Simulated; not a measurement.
# Pb2H2, PBEsol: a self-consistent calculation at fixed positions

Program: an electronic-structure code (development build), plane waves with its own PAW datasets. The cell is a known structure type with other elements put in, at an estimated volume, with no exact symmetry. It was generated, and needn't be a real material.

## Input

Lengths are in Å, energies in eV and positions fractional. Keys for the starting density, mixing and convergence are left out.

```yaml
crystal:
  lattice:
    - [4.64120223, 0.01432321, -0.11078393]
    - [-2.30819763, 3.81066777, 0.24325125]
    - [-0.15619602, 0.30584105, 6.60105683]
  atoms:
    - { symbol: Pb, position: [0.329496, 0.700384, 0.080096] }
    - { symbol: Pb, position: [0.692788, 0.330341, 0.926013] }
    - { symbol: H, position: [0.313963, 0.675053, 0.341647] }
    - { symbol: H, position: [0.659874, 0.327879, 0.670598] }
kpoints:
  mp_grid: { grid: [5, 5, 3], shift: [0.5, 0.5, 0.5] }
magnetization:
  spin_polarized: false
scf:
  occupations: { method: methfessel_paxton, width: 0.0157 }
  lower_state_search: "off"
hamiltonian:
  pseudopotentials: { kind: paw }
  xc: pbesol
basis:
  ecutwfc: 420
```

## Result

- Free energy: -23538.1475 eV per cell, -5884.5369 eV per atom (its zero depends on the PAW datasets)
- Energy extrapolated to zero smearing: -23538.1475 eV per cell
- Valence electrons: 30
- k-points at the start of the run: 38
- Spin: not polarised

Electrons near each atom are the smooth valence density's integral over a sphere (radii in Å: Pb 1.40, H 0.66). The spheres may overlap, only waves up to 11 Å⁻¹ are summed, and the values aren't ionic charges.

| Atom | Electrons |
|---|---|
| Pb 1 | 12.35 |
| Pb 2 | 12.37 |
| H 3 | 0.64 |
| H 4 | 0.65 |

Long-wave Fourier components of the smooth valence density, as its integral over the cell times exp(-iG·r), in electrons:

| h k l | d, Å | Re | Im |
|---|---|---|---|
| 0 0 1 | 6.572 | 20.3 | -0.38 |
| 1 0 0 | 3.977 | -8.70 | 0.49 |
| 1 -1 0 | 3.943 | -13.5 | -0.42 |
| 0 1 0 | 3.805 | -8.07 | 0.71 |
| 1 -1 -1 | 3.525 | -16.9 | -0.83 |
| 0 1 1 | 3.438 | 2.68 | -0.21 |
| 1 0 1 | 3.416 | -14.2 | 1.16 |
| 1 0 -1 | 3.389 | 2.30 | 0.13 |
| 0 0 2 | 3.286 | 8.75 | -0.31 |
| 1 -1 1 | 3.254 | -2.60 | 0.04 |
| 0 1 -1 | 3.164 | -13.0 | 0.93 |
| 1 -1 -2 | 2.645 | -11.6 | -0.62 |
| 0 1 2 | 2.614 | 6.01 | -0.84 |
| 1 0 2 | 2.544 | -10.8 | 1.33 |

This state isn't known to be the ground state.
